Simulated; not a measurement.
# Li5O, LDA: a self-consistent calculation at fixed positions

Program: an electronic-structure code (development build), plane waves with its own PAW datasets. The cell is a known structure type with other elements put in, then strained and with its atoms displaced. It was generated, and needn't be a real material.

## Input

Lengths are in Å, energies in eV and positions fractional. Keys for the starting density, mixing and convergence are left out.

```yaml
crystal:
  lattice:
    - [2.350272, 4.096897, -0.004773]
    - [-2.345311, 4.094033, 0.009185]
    - [-0.01108, 0.002022, 3.736863]
  atoms:
    - { symbol: Li, position: [0.297664, 0.401336, 0.040716] }
    - { symbol: Li, position: [0.663606, 0.61667, 0.027861] }
    - { symbol: O, position: [0.032805, 0.978888, 0.022738] }
    - { symbol: Li, position: [0.518198, 0.496552, 0.491379] }
    - { symbol: Li, position: [0.505336, 0.022688, 0.491423] }
    - { symbol: Li, position: [0.974426, 0.534558, 0.4625] }
kpoints:
  mp_grid: { grid: [5, 5, 5], shift: [0.0, 0.5, 0.0] }
magnetization:
  spin_polarized: false
scf:
  occupations: { method: gaussian, width: 0.064 }
  lower_state_search: "off"
hamiltonian:
  pseudopotentials: { kind: paw }
  xc: lda
basis:
  ecutwfc: 420
```

## Result

- Free energy: -1558.1279 eV per cell, -259.6880 eV per atom (its zero depends on the PAW datasets)
- Energy extrapolated to zero smearing: -1558.1206 eV per cell
- Valence electrons: 21
- k-points at the start of the run: 63
- Spin: not polarised

Electrons near each atom are the smooth valence density's integral over a sphere (radii in Å: Li 1.40, O 0.95). The spheres may overlap, only waves up to 11 Å⁻¹ are summed, and the values aren't ionic charges.

| Atom | Electrons |
|---|---|
| Li 1 | 2.88 |
| Li 2 | 2.87 |
| O 3 | 5.30 |
| Li 4 | 2.97 |
| Li 5 | 2.84 |
| Li 6 | 2.94 |

Long-wave Fourier components of the smooth valence density, as its integral over the cell times exp(-iG·r), in electrons:

| h k l | d, Å | Re | Im |
|---|---|---|---|
| 1 1 0 | 4.096 | 1.95 | -0.16 |
| 1 0 0 | 4.076 | 1.16 | -0.64 |
| 0 1 0 | 4.072 | -0.34 | 1.01 |
| 0 0 1 | 3.737 | 2.67 | -2.25 |
| 1 1 1 | 2.762 | 5.10 | -0.61 |
| 0 1 1 | 2.761 | 3.32 | 1.00 |
| 1 0 -1 | 2.761 | 4.72 | -1.02 |
| 1 1 -1 | 2.759 | 4.88 | -0.61 |
| 1 0 1 | 2.748 | 4.30 | -1.97 |
| 0 1 -1 | 2.745 | 3.08 | 0.25 |
| 2 1 0 | 2.361 | 5.21 | -0.59 |
| 1 2 0 | 2.359 | 4.78 | 0.39 |
| 1 -1 0 | 2.348 | 4.87 | -1.62 |
| 2 2 0 | 2.048 | 4.55 | -1.71 |

This state isn't known to be the ground state.
